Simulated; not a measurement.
# CaMg2As2, PBE: a self-consistent calculation at fixed positions

Program: an electronic-structure code (development build), plane waves with its own PAW datasets. The cell is strained, with displaced atoms. It was generated, and needn't be a real material.

## Input

Lengths are in Å, energies in eV and positions fractional. Keys for the starting density, mixing and convergence are left out.

```yaml
crystal:
  lattice:
    - [2.159821, 3.847361, 0.078792]
    - [-2.1757, 3.856529, 0.072736]
    - [0.00995, 0.143725, 7.458337]
  atoms:
    - { symbol: Ca, position: [0.994251, 0.980265, 0.006364] }
    - { symbol: Mg, position: [0.335732, 0.309083, 0.623926] }
    - { symbol: Mg, position: [0.677022, 0.67624, 0.370238] }
    - { symbol: As, position: [0.356035, 0.303857, 0.263506] }
    - { symbol: As, position: [0.668938, 0.658359, 0.747085] }
kpoints:
  mp_grid: { grid: [5, 5, 3], shift: [0.0, 0.5, 0.5] }
magnetization:
  spin_polarized: false
scf:
  occupations: { method: fermi_dirac }
  lower_state_search: "off"
hamiltonian:
  pseudopotentials: { kind: paw }
  xc: pbe
basis:
  ecutwfc: 420
```

## Result

- Free energy: -15381.2662 eV per cell, -3076.2532 eV per atom (its zero depends on the PAW datasets)
- Energy extrapolated to zero smearing: -15381.2661 eV per cell
- Valence electrons: 60
- k-points at the start of the run: 38
- Spin: not polarised

Electrons near each atom are the smooth valence density's integral over a sphere (radii in Å: Ca 1.40, Mg 1.40, As 1.40). The spheres may overlap, only waves up to 11 Å⁻¹ are summed, and the values aren't ionic charges.

| Atom | Electrons |
|---|---|
| Ca 1 | 8.35 |
| Mg 2 | 8.98 |
| Mg 3 | 9.00 |
| As 4 | 14.19 |
| As 5 | 14.13 |

Long-wave Fourier components of the smooth valence density, as the integral over the cell of the density times exp(-iG·r), in electrons:

| h k l | d, Å | Re | Im |
|---|---|---|---|
| 0 0 1 | 7.454 | -5.57 | -0.51 |
| 1 1 0 | 3.850 | -14.7 | 0.54 |
| 0 1 0 | 3.785 | -9.89 | -0.70 |
| 1 0 0 | 3.771 | -13.6 | 1.54 |
| 0 0 2 | 3.727 | -16.8 | 0.99 |
| 1 1 1 | 3.476 | 23.9 | 0.84 |
| 0 1 1 | 3.397 | 0.96 | -0.21 |
| 1 0 1 | 3.394 | 3.00 | 1.64 |
| 1 1 -1 | 3.368 | 2.52 | -0.31 |
| 0 1 -1 | 3.352 | 20.2 | 3.87 |
| 1 0 -1 | 3.336 | 20.3 | -0.14 |
| 1 1 2 | 2.731 | 23.8 | 0.65 |
| 1 0 2 | 2.680 | 5.13 | -1.90 |
| 0 1 2 | 2.678 | 2.79 | -0.26 |

This state isn't known to be the ground state.
